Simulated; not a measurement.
# SbCoMn, r2SCAN: a self-consistent calculation at fixed positions

Program: an electronic-structure code (development build), plane waves with its own PAW datasets. The cell is a crystal's, with a point defect. It was generated, and needn't be a real material.

## Input

Lengths are in Å, energies in eV and positions fractional. Keys for the starting density, mixing and convergence are left out.

```yaml
crystal:
  lattice:
    - [-0.043866, 2.980831, 2.988053]
    - [2.937437, 0.017181, 2.927006]
    - [2.944886, 2.927232, 0.009733]
  atoms:
    - { symbol: Sb, position: [0.989598, 0.065152, 0.883932] }
    - { symbol: Co, position: [0.291016, 0.187277, 0.268948] }
    - { symbol: Mn, position: [0.504814, 0.535622, 0.467759] }
kpoints:
  mp_grid: { grid: [5, 5, 5], shift: [0.5, 0.0, 0.5] }
magnetization:
  spin_polarized: false
scf:
  occupations: { method: fermi_dirac }
  lower_state_search: "off"
hamiltonian:
  pseudopotentials: { kind: paw }
  xc: r2scan
basis:
  ecutwfc: 500
```

## Result

- Free energy: -15531.6089 eV per cell, -5177.2030 eV per atom (its zero depends on the PAW datasets)
- Energy extrapolated to zero smearing: -15531.5055 eV per cell
- Valence electrons: 47
- k-points at the start of the run: 63
- Spin: not polarised

Electrons near each atom are the smooth valence density's integral over a sphere (radii in Å: Sb 1.40, Co 1.39, Mn 1.40). The spheres may overlap, only waves up to 11 Å⁻¹ are summed, and the values aren't ionic charges.

| Atom | Electrons |
|---|---|
| Sb 1 | 13.45 |
| Co 2 | 17.33 |
| Mn 3 | 14.48 |

Long-wave Fourier components of the smooth valence density, as its integral over the cell times exp(-iG·r), in electrons:

| h k l | d, Å | Re | Im |
|---|---|---|---|
| 1 0 0 | 3.472 | -4.85 | -12.1 |
| 1 1 1 | 3.404 | -2.31 | 17.7 |
| 0 0 1 | 3.389 | -5.33 | -9.03 |
| 0 1 0 | 3.377 | 3.23 | -13.8 |
| 0 1 1 | 2.963 | 6.51 | -0.90 |
| 1 1 0 | 2.952 | 5.75 | -7.29 |
| 1 0 1 | 2.945 | 4.59 | 12.6 |
| 2 1 1 | 2.110 | 23.2 | -0.32 |
| 1 0 -1 | 2.109 | 22.4 | -6.96 |
| 1 -1 0 | 2.101 | 21.2 | -1.71 |
| 1 1 2 | 2.076 | 20.1 | 5.58 |
| 1 2 1 | 2.073 | 22.7 | 1.68 |
| 0 1 -1 | 2.060 | 18.1 | -3.82 |
| 1 -1 -1 | 1.803 | 2.64 | 6.20 |

This state isn't known to be the ground state.
